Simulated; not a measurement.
# Tl2Au6Rb4, PBE: a self-consistent calculation at fixed positions

Program: an electronic-structure code (development build), plane waves with its own PAW datasets. The cell matches entry 4302645 of the Crystallography Open Database, at 0.977 times its volume per atom.

## Input

Lengths are in Å, energies in eV and positions fractional. Keys for the starting density, mixing and convergence are left out.

```yaml
crystal:
  lattice:
    - [5.616062, 0.0, 0.0]
    - [0.0, 6.68954, 0.0]
    - [0.0, 0.0, 8.974923]
  atoms:
    - { symbol: Tl, position: [0.25, 0.5, 0.57444] }
    - { symbol: Tl, position: [0.75, 0.5, 0.42556] }
    - { symbol: Au, position: [0.25, 0.20949, 0.78478] }
    - { symbol: Au, position: [0.25, 0.79051, 0.78478] }
    - { symbol: Au, position: [0.75, 0.79051, 0.21522] }
    - { symbol: Au, position: [0.75, 0.20949, 0.21522] }
    - { symbol: Au, position: [0.0, 0.0, 0.0] }
    - { symbol: Au, position: [0.5, 0.0, 0.0] }
    - { symbol: Rb, position: [0.25, 0.0, 0.3741] }
    - { symbol: Rb, position: [0.75, 0.0, 0.6259] }
    - { symbol: Rb, position: [0.25, 0.5, 0.1328] }
    - { symbol: Rb, position: [0.75, 0.5, 0.8672] }
kpoints:
  mp_grid: { grid: [3, 3, 2], shift: [0.5, 0.0, 0.0] }
magnetization:
  spin_polarized: false
scf:
  occupations: { method: fermi_dirac }
  lower_state_search: "off"
hamiltonian:
  pseudopotentials: { kind: paw }
  xc: pbe
basis:
  ecutwfc: 420
```

## Result

- Free energy: -114856.5848 eV per cell, -9571.3821 eV per atom (its zero depends on the PAW datasets)
- Energy extrapolated to zero smearing: -114856.5519 eV per cell
- Valence electrons: 176
- k-points at the start of the run: 8
- Spin: not polarised

Electrons near each atom are the smooth valence density's integral over a sphere (radii in Å: Tl 1.40, Au 1.40, Rb 1.40). The spheres may overlap, only waves up to 11 Å⁻¹ are summed, and the values aren't ionic charges.

| Atom | Electrons |
|---|---|
| Tl 1 | 11.37 |
| Tl 2 | 11.37 |
| Au 3 | 17.89 |
| Au 4 | 17.89 |
| Au 5 | 17.89 |
| Au 6 | 17.89 |
| Au 7 | 17.88 |
| Au 8 | 17.88 |
| Rb 9 | 7.48 |
| Rb 10 | 7.48 |
| Rb 11 | 7.47 |
| Rb 12 | 7.47 |

Long-wave Fourier components of the smooth valence density, as its integral over the cell times exp(-iG·r), in electrons:

| h k l | d, Å | Re | Im |
|---|---|---|---|
| 0 0 1 | 8.975 | 29.5 | 0.00 |
| 0 1 0 | 6.689 | 28.9 | 0.00 |
| 0 1 1 | 5.364 | 36.1 | 0.00 |
| 0 1 -1 | 5.364 | 36.1 | 0.00 |
| 1 0 1 | 4.761 | 51.5 | 0.00 |
| 1 0 -1 | 4.761 | -51.5 | 0.00 |
| 0 0 2 | 4.487 | -14.7 | 0.00 |
| 1 1 1 | 3.879 | 6.26 | 0.00 |
| 1 1 -1 | 3.879 | -6.26 | 0.00 |
| 1 -1 1 | 3.879 | 6.26 | 0.00 |
| 1 -1 -1 | 3.879 | -6.26 | 0.00 |
| 0 1 2 | 3.727 | 5.85 | 0.00 |
| 0 1 -2 | 3.727 | 5.85 | 0.00 |
| 1 0 2 | 3.506 | 9.35 | 0.00 |

This state isn't known to be the ground state.
